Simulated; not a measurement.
# B2Os3Lu, a composed functional: a self-consistent calculation at fixed positions

Program: an electronic-structure code (development build), plane waves with its own PAW datasets. The cell is strained, with displaced atoms. It was generated, and needn't be a real material.

## Input

Lengths are in Å, energies in eV and positions fractional. Keys for the starting density, mixing and convergence are left out.

```yaml
crystal:
  lattice:
    - [5.613032, -0.002334, -0.007306]
    - [-2.808537, 4.863694, 0.028174]
    - [-0.004104, 0.015904, 3.155502]
  atoms:
    - { symbol: B, position: [0.342565, 0.673876, 0.006839] }
    - { symbol: B, position: [0.664612, 0.329581, 0.989174] }
    - { symbol: Os, position: [0.491598, 0.992729, 0.497293] }
    - { symbol: Os, position: [0.500843, 0.498235, 0.489623] }
    - { symbol: Os, position: [0.993989, 0.492875, 0.515284] }
    - { symbol: Lu, position: [0.994928, 0.00252, 0.992527] }
kpoints:
  mp_grid: { grid: [4, 4, 6], shift: [0.0, 0.0, 0.0] }
magnetization:
  spin_polarized: false
scf:
  occupations: { method: tetrahedron }
  lower_state_search: "off"
hamiltonian:
  pseudopotentials: { kind: paw }
  xc: { exchange: slater, correlation: pbe }
basis:
  ecutwfc: 420
```

## Result

- Free energy: -47793.5225 eV per cell, -7965.5871 eV per atom (its zero depends on the PAW datasets)
- Valence electrons: 79
- k-points at the start of the run: 52
- Spin: not polarised

Electrons near each atom are the smooth valence density's integral over a sphere (radii in Å: B 1.15, Os 1.40, Lu 1.40). The spheres may overlap, only waves up to 11 Å⁻¹ are summed, and the values aren't ionic charges.

| Atom | Electrons |
|---|---|
| B 1 | 3.04 |
| B 2 | 3.05 |
| Os 3 | 15.00 |
| Os 4 | 14.97 |
| Os 5 | 14.94 |
| Lu 6 | 22.84 |

Long-wave Fourier components of the smooth valence density, as its integral over the cell times exp(-iG·r), in electrons:

| h k l | d, Å | Re | Im |
|---|---|---|---|
| 1 -1 0 | 4.863 | 6.27 | 0.83 |
| 0 1 0 | 4.862 | 6.42 | -0.45 |
| 1 0 0 | 4.860 | 6.16 | 0.61 |
| 0 0 1 | 3.155 | -7.91 | 1.01 |
| 1 -2 0 | 2.808 | 10.2 | 1.20 |
| 2 -1 0 | 2.807 | 10.2 | 1.64 |
| 1 1 0 | 2.806 | 10.3 | -1.33 |
| 0 1 1 | 2.659 | 22.8 | 0.19 |
| 1 -1 -1 | 2.656 | 22.5 | 1.32 |
| 1 0 1 | 2.650 | 22.4 | 2.75 |
| 1 0 -1 | 2.643 | 22.6 | -1.54 |
| 1 -1 1 | 2.638 | 22.5 | 0.48 |
| 0 1 -1 | 2.635 | 22.3 | -0.51 |
| 2 -2 0 | 2.432 | 34.7 | 1.20 |

This state isn't known to be the ground state.
